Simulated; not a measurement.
# LaH2, a composed functional: a self-consistent calculation at fixed positions

Program: an electronic-structure code (development build), plane waves with its own PAW datasets. The cell is a known structure type with other elements put in, at an estimated volume. It was generated, and needn't be a real material.

## Input

Lengths are in Å, energies in eV and positions fractional. Keys for the starting density, mixing and convergence are left out.

```yaml
crystal:
  lattice:
    - [0.0, 2.6969, 2.6969]
    - [2.6969, 0.0, 2.6969]
    - [2.6969, 2.6969, 0.0]
  atoms:
    - { symbol: La, position: [0.0, 0.0, 0.0] }
    - { symbol: H, position: [0.25, 0.25, 0.25] }
    - { symbol: H, position: [0.75, 0.75, 0.75] }
kpoints:
  mp_grid: { grid: [4, 4, 4], shift: [0, 0, 0] }
magnetization:
  spin_polarized: false
scf:
  occupations: { method: fermi_dirac, width: 0.0146 }
hamiltonian:
  pseudopotentials: { kind: paw }
  xc: { exchange: pbe, correlation: pbe, exx: { coeff: 0.397 } }
basis:
  ecutwfc: 420
```

## Result

The hybrid ran on the mesh above. Its free energy and density were then corrected to a 6×6×6 mesh, by adding the change that a PBE run showed between the two meshes.

- Free energy: -6289.4092 eV per cell, -2096.4697 eV per atom (its zero depends on the PAW datasets)
- Valence electrons: 13
- k-points at the start of the run: 8
- Spin: not polarised

Electrons near each atom are the smooth valence density's integral over a sphere (radii in Å: La 1.40, H 0.66). The spheres may overlap, only waves up to 11 Å⁻¹ are summed, and the values aren't ionic charges.

| Atom | Electrons |
|---|---|
| La 1 | 8.21 |
| H 2 | 0.72 |
| H 3 | 0.72 |

Long-wave Fourier components of the smooth valence density, as its integral over the cell times exp(-iG·r), in electrons:

| h k l | d, Å | Re | Im |
|---|---|---|---|
| 0 0 1 | 3.114 | 4.19 | 0.00 |
| 0 1 0 | 3.114 | 4.19 | 0.00 |
| 1 0 0 | 3.114 | 4.19 | 0.00 |
| 1 1 1 | 3.114 | 4.19 | 0.00 |
| 0 1 1 | 2.697 | 1.84 | 0.00 |
| 1 0 1 | 2.697 | 1.84 | 0.00 |
| 1 1 0 | 2.697 | 1.84 | 0.00 |
| 1 2 1 | 1.907 | 2.12 | 0.00 |
| 1 -1 0 | 1.907 | 2.12 | 0.00 |
| 2 1 1 | 1.907 | 2.12 | 0.00 |
| 0 1 -1 | 1.907 | 2.12 | 0.00 |
| 1 0 -1 | 1.907 | 2.12 | 0.00 |
| 1 1 2 | 1.907 | 2.12 | 0.00 |
| 0 2 1 | 1.626 | 0.40 | 0.00 |

This state isn't known to be the ground state.
